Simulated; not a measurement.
# Cl2Ge2Bi2, r2SCAN with spin-orbit coupling: a self-consistent calculation at fixed positions

Program: an electronic-structure code (development build), plane waves with its own PAW datasets. The cell is a known structure type with other elements put in, then strained and with its atoms displaced. It was generated, and needn't be a real material.

## Input

Lengths are in Å, energies in eV and positions fractional. Keys for the starting density, mixing and convergence are left out.

```yaml
crystal:
  lattice:
    - [4.549454, 0.001506, -0.004652]
    - [0.001506, 4.578047, -0.008991]
    - [-0.007663, -0.014811, 7.524575]
  atoms:
    - { symbol: Cl, position: [0.219655, 0.29395, 0.66401] }
    - { symbol: Cl, position: [0.8181, 0.795728, 0.313999] }
    - { symbol: Ge, position: [0.294617, 0.255506, 0.199358] }
    - { symbol: Ge, position: [0.792699, 0.734096, 0.769844] }
    - { symbol: Bi, position: [0.739867, 0.286605, 0.021964] }
    - { symbol: Bi, position: [0.238987, 0.761873, 0.006538] }
kpoints:
  mp_grid: { grid: [4, 4, 3], shift: [0.0, 0.5, 0.0] }
magnetization:
  noncollinear: true
  spin_orbit: true
scf:
  occupations: { method: fermi_dirac, width: 0.0768 }
hamiltonian:
  pseudopotentials: { kind: paw_fr }
  xc: r2scan
basis:
  ecutwfc: 500
```

## Result

- Free energy: -35519.9057 eV per cell, -5919.9843 eV per atom (its zero depends on the PAW datasets)
- Energy extrapolated to zero smearing: -35519.8872 eV per cell
- Valence electrons: 72
- k-points at the start of the run: 24
- Spin: spinor wavefunctions, with every site's spin moment under 0.01 μB

Electrons near each atom are the smooth valence density's integral over a sphere (radii in Å: Cl 1.28, Ge 1.40, Bi 1.40). The spheres may overlap, only waves up to 11 Å⁻¹ are summed, and the values aren't ionic charges.

| Atom | Electrons |
|---|---|
| Cl 1 | 6.14 |
| Cl 2 | 6.18 |
| Ge 3 | 12.95 |
| Ge 4 | 12.56 |
| Bi 5 | 13.03 |
| Bi 6 | 13.00 |

Long-wave Fourier components of the smooth valence density, as its integral over the cell times exp(-iG·r), in electrons:

| h k l | d, Å | Re | Im |
|---|---|---|---|
| 0 0 1 | 7.524 | 26.2 | -2.23 |
| 0 1 0 | 4.578 | -3.18 | 0.12 |
| 1 0 0 | 4.549 | 3.09 | -0.40 |
| 0 1 -1 | 3.918 | 12.3 | 1.60 |
| 0 1 1 | 3.904 | -15.6 | -3.94 |
| 1 0 -1 | 3.897 | 9.76 | -6.10 |
| 1 0 1 | 3.890 | -13.2 | 3.42 |
| 0 0 2 | 3.762 | -5.27 | -7.87 |
| 1 1 0 | 3.228 | -9.26 | 6.20 |
| 1 -1 0 | 3.226 | 9.79 | -8.46 |
| 1 1 -1 | 2.971 | 11.2 | 1.36 |
| 1 -1 1 | 2.966 | -14.9 | -4.31 |
| 1 -1 -1 | 2.963 | -13.0 | -6.01 |
| 1 1 1 | 2.962 | 17.0 | -3.79 |

This state isn't known to be the ground state.
